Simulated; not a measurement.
# Rh4N4H16Cr, revPBE: a self-consistent calculation at fixed positions

Program: an electronic-structure code (development build), plane waves with its own PAW datasets. The cell is a crystal's, with a point defect. It was generated, and needn't be a real material.

## Input

Lengths are in Å, energies in eV and positions fractional. Keys for the starting density, mixing and convergence are left out.

```yaml
crystal:
  lattice:
    - [4.770852, 0.047025, -0.026616]
    - [0.047025, 4.753543, 0.013711]
    - [-0.037262, 0.019195, 6.834982]
  atoms:
    - { symbol: Rh, position: [0.998195, 0.505673, 0.268446] }
    - { symbol: Rh, position: [0.990348, 0.494533, 0.758571] }
    - { symbol: Rh, position: [0.523615, 0.003989, 0.253354] }
    - { symbol: Rh, position: [0.491432, 0.985823, 0.74105] }
    - { symbol: "N", position: [0.997808, 0.998146, 0.010179] }
    - { symbol: "N", position: [0.9919, 0.001324, 0.501599] }
    - { symbol: "N", position: [0.500939, 0.515757, 0.000993] }
    - { symbol: "N", position: [0.501015, 0.504533, 0.496553] }
    - { symbol: H, position: [0.990209, 0.158386, 0.072631] }
    - { symbol: H, position: [0.007429, 0.149854, 0.573644] }
    - { symbol: H, position: [0.34138, 0.515266, 0.070559] }
    - { symbol: H, position: [0.366551, 0.510987, 0.568166] }
    - { symbol: H, position: [0.99152, 0.848055, 0.071939] }
    - { symbol: H, position: [0.011803, 0.856147, 0.579186] }
    - { symbol: H, position: [0.640681, 0.492072, 0.065871] }
    - { symbol: H, position: [0.61913, 0.522759, 0.583837] }
    - { symbol: H, position: [0.501289, 0.352743, 0.428159] }
    - { symbol: H, position: [0.502158, 0.360583, 0.918406] }
    - { symbol: H, position: [0.843002, 0.013326, 0.434778] }
    - { symbol: H, position: [0.852737, 0.002599, 0.932388] }
    - { symbol: H, position: [0.510057, 0.651457, 0.424858] }
    - { symbol: H, position: [0.481009, 0.647162, 0.935329] }
    - { symbol: H, position: [0.145364, 0.99812, 0.434339] }
    - { symbol: H, position: [0.1573, 0.998302, 0.940532] }
    - { symbol: Cr, position: [0.988052, 0.004331, 0.272945] }
kpoints:
  mp_grid: { grid: [4, 4, 3], shift: [0.0, 0.5, 0.0] }
magnetization:
  spin_polarized: false
scf:
  occupations: { method: fermi_dirac, width: 0.0104 }
  lower_state_search: "off"
hamiltonian:
  pseudopotentials: { kind: paw }
  xc: revpbe
basis:
  ecutwfc: 420
```

## Result

- Free energy: -30767.9023 eV per cell, -1230.7161 eV per atom (its zero depends on the PAW datasets)
- Energy extrapolated to zero smearing: -30767.9012 eV per cell
- Valence electrons: 118
- k-points at the start of the run: 24
- Spin: not polarised

Electrons near each atom are the smooth valence density's integral over a sphere (radii in Å: Rh 1.40, N 1.02, H 0.66, Cr 1.40). The spheres may overlap, only waves up to 11 Å⁻¹ are summed, and the values aren't ionic charges.

| Atom | Electrons |
|---|---|
| Rh 1 | 16.41 |
| Rh 2 | 16.14 |
| Rh 3 | 16.48 |
| Rh 4 | 16.16 |
| N 5 | 6.50 |
| N 6 | 6.85 |
| N 7 | 6.39 |
| N 8 | 6.45 |
| H 9 | 1.37 |
| H 10 | 1.33 |
| H 11 | 1.23 |
| H 12 | 1.48 |
| H 13 | 1.50 |
| H 14 | 1.31 |
| H 15 | 1.50 |
| H 16 | 1.45 |
| H 17 | 1.33 |
| H 18 | 1.16 |
| H 19 | 1.62 |
| H 20 | 1.32 |
| H 21 | 1.37 |
| H 22 | 1.61 |
| H 23 | 1.52 |
| H 24 | 1.23 |
| Cr 25 | 16.98 |

Long-wave Fourier components of the smooth valence density, as its integral over the cell times exp(-iG·r), in electrons:

| h k l | d, Å | Re | Im |
|---|---|---|---|
| 0 0 1 | 6.835 | -3.96 | -12.9 |
| 1 0 0 | 4.770 | 11.7 | 3.42 |
| 0 1 0 | 4.753 | 11.7 | 1.29 |
| 1 0 -1 | 3.932 | -4.12 | 10.9 |
| 0 1 1 | 3.913 | -2.81 | -10.9 |
| 0 1 -1 | 3.891 | -1.02 | 11.4 |
| 1 0 1 | 3.891 | 1.60 | -11.3 |
| 0 0 2 | 3.417 | -35.8 | 5.53 |
| 1 1 0 | 3.401 | -15.7 | -0.32 |
| 1 -1 0 | 3.334 | -16.0 | 3.00 |
| 1 1 -1 | 3.049 | -5.12 | 9.53 |
| 1 1 1 | 3.040 | 5.32 | -10.1 |
| 1 -1 -1 | 3.011 | -1.95 | 9.62 |
| 1 -1 1 | 2.982 | 1.70 | -9.80 |

This state isn't known to be the ground state.
